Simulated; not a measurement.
# Pb2F2, LDA: a self-consistent calculation at fixed positions

Program: an electronic-structure code (development build), plane waves with its own PAW datasets. The cell is a known structure type with other elements put in, at an estimated volume. It was generated, and needn't be a real material.

## Input

Lengths are in Å, energies in eV and positions fractional. Keys for the starting density, mixing and convergence are left out.

```yaml
crystal:
  lattice:
    - [0.0, 3.842562, 0.0]
    - [3.842562, 0.0, 0.0]
    - [1.921281, 1.921281, -5.721847]
  atoms:
    - { symbol: Pb, position: [0.111, 0.111, 0.778] }
    - { symbol: Pb, position: [0.889, 0.889, 0.222] }
    - { symbol: F, position: [0.323, 0.323, 0.354] }
    - { symbol: F, position: [0.677, 0.677, 0.646] }
kpoints:
  mp_grid: { grid: [5, 5, 3], shift: [0.0, 0.0, 0.0] }
magnetization:
  spin_polarized: false
scf:
  occupations: { method: fermi_dirac }
  lower_state_search: "off"
hamiltonian:
  pseudopotentials: { kind: paw }
  xc: lda
basis:
  ecutwfc: 420
```

## Result

- Free energy: -24790.7530 eV per cell, -6197.6882 eV per atom (its zero depends on the PAW datasets)
- Energy extrapolated to zero smearing: -24790.7355 eV per cell
- Valence electrons: 42
- k-points at the start of the run: 24
- Spin: not polarised

Electrons near each atom are the smooth valence density's integral over a sphere (radii in Å: Pb 1.40, F 0.96). The spheres may overlap, only waves up to 11 Å⁻¹ are summed, and the values aren't ionic charges.

| Atom | Electrons |
|---|---|
| Pb 1 | 11.96 |
| Pb 2 | 11.96 |
| F 3 | 6.60 |
| F 4 | 6.60 |

Long-wave Fourier components of the smooth valence density, as its integral over the cell times exp(-iG·r), in electrons:

| h k l | d, Å | Re | Im |
|---|---|---|---|
| 0 0 1 | 5.722 | -3.95 | 0.00 |
| 0 1 0 | 3.643 | 8.26 | 0.00 |
| 0 1 1 | 3.643 | 8.26 | 0.00 |
| 1 0 0 | 3.643 | 8.26 | 0.00 |
| 1 0 1 | 3.643 | 8.26 | 0.00 |
| 0 0 2 | 2.861 | -15.9 | 0.00 |
| 1 1 1 | 2.717 | 23.7 | 0.00 |
| 1 -1 0 | 2.717 | 23.7 | 0.00 |
| 0 1 -1 | 2.707 | 3.58 | 0.00 |
| 1 0 -1 | 2.707 | 3.58 | 0.00 |
| 0 1 2 | 2.707 | 3.58 | 0.00 |
| 1 0 2 | 2.707 | 3.58 | 0.00 |
| 1 1 0 | 2.454 | -3.71 | 0.00 |
| 1 -1 1 | 2.454 | -3.70 | 0.00 |

This state isn't known to be the ground state.
